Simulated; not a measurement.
# Sn2Te2, r2SCAN: a self-consistent calculation at fixed positions

Program: an electronic-structure code (development build), plane waves with its own PAW datasets. The cell is a known structure type with other elements put in, at an estimated volume. It was generated, and needn't be a real material.

## Input

Lengths are in Å, energies in eV and positions fractional. Keys for the starting density, mixing and convergence are left out.

```yaml
crystal:
  lattice:
    - [4.493216, 0.0, 0.0]
    - [2.246608, -6.101287, 0.0]
    - [0.0, 0.0, -4.501556]
  atoms:
    - { symbol: Sn, position: [0.12, 0.76, 0.75] }
    - { symbol: Sn, position: [0.88, 0.24, 0.25] }
    - { symbol: Te, position: [0.356, 0.288, 0.75] }
    - { symbol: Te, position: [0.644, 0.712, 0.25] }
kpoints:
  mp_grid: { grid: [4, 3, 4], shift: [0.0, 0.5, 0.0] }
magnetization:
  spin_polarized: false
scf:
  occupations: { method: fermi_dirac, width: 0.0112 }
  lower_state_search: "off"
hamiltonian:
  pseudopotentials: { kind: paw }
  xc: r2scan
basis:
  ecutwfc: 500
```

## Result

- Free energy: -26067.8359 eV per cell, -6516.9590 eV per atom (its zero depends on the PAW datasets)
- Energy extrapolated to zero smearing: -26067.8359 eV per cell
- Valence electrons: 60
- k-points at the start of the run: 21
- Spin: not polarised

Electrons near each atom are the smooth valence density's integral over a sphere (radii in Å: Sn 1.40, Te 1.40). The spheres may overlap, only waves up to 11 Å⁻¹ are summed, and the values aren't ionic charges.

| Atom | Electrons |
|---|---|
| Sn 1 | 12.05 |
| Sn 2 | 12.05 |
| Te 3 | 14.13 |
| Te 4 | 14.13 |

Long-wave Fourier components of the smooth valence density, as its integral over the cell times exp(-iG·r), in electrons:

| h k l | d, Å | Re | Im |
|---|---|---|---|
| 0 1 0 | 6.101 | -5.00 | 0.00 |
| 1 0 0 | 4.216 | 0.19 | 0.00 |
| 1 1 0 | 4.216 | 0.19 | 0.00 |
| 0 1 1 | 3.622 | 2.53 | 0.00 |
| 0 1 -1 | 3.622 | -2.53 | 0.00 |
| 1 0 1 | 3.077 | 26.4 | 0.00 |
| 1 0 -1 | 3.077 | -26.4 | 0.00 |
| 1 1 1 | 3.077 | -26.4 | 0.00 |
| 1 1 -1 | 3.077 | 26.4 | 0.00 |
| 0 2 0 | 3.051 | -33.1 | 0.00 |
| 1 2 0 | 3.015 | 6.88 | 0.00 |
| 1 -1 0 | 3.015 | 6.88 | 0.00 |
| 0 2 1 | 2.525 | -9.10 | 0.00 |
| 0 2 -1 | 2.525 | 9.10 | 0.00 |

This state isn't known to be the ground state.
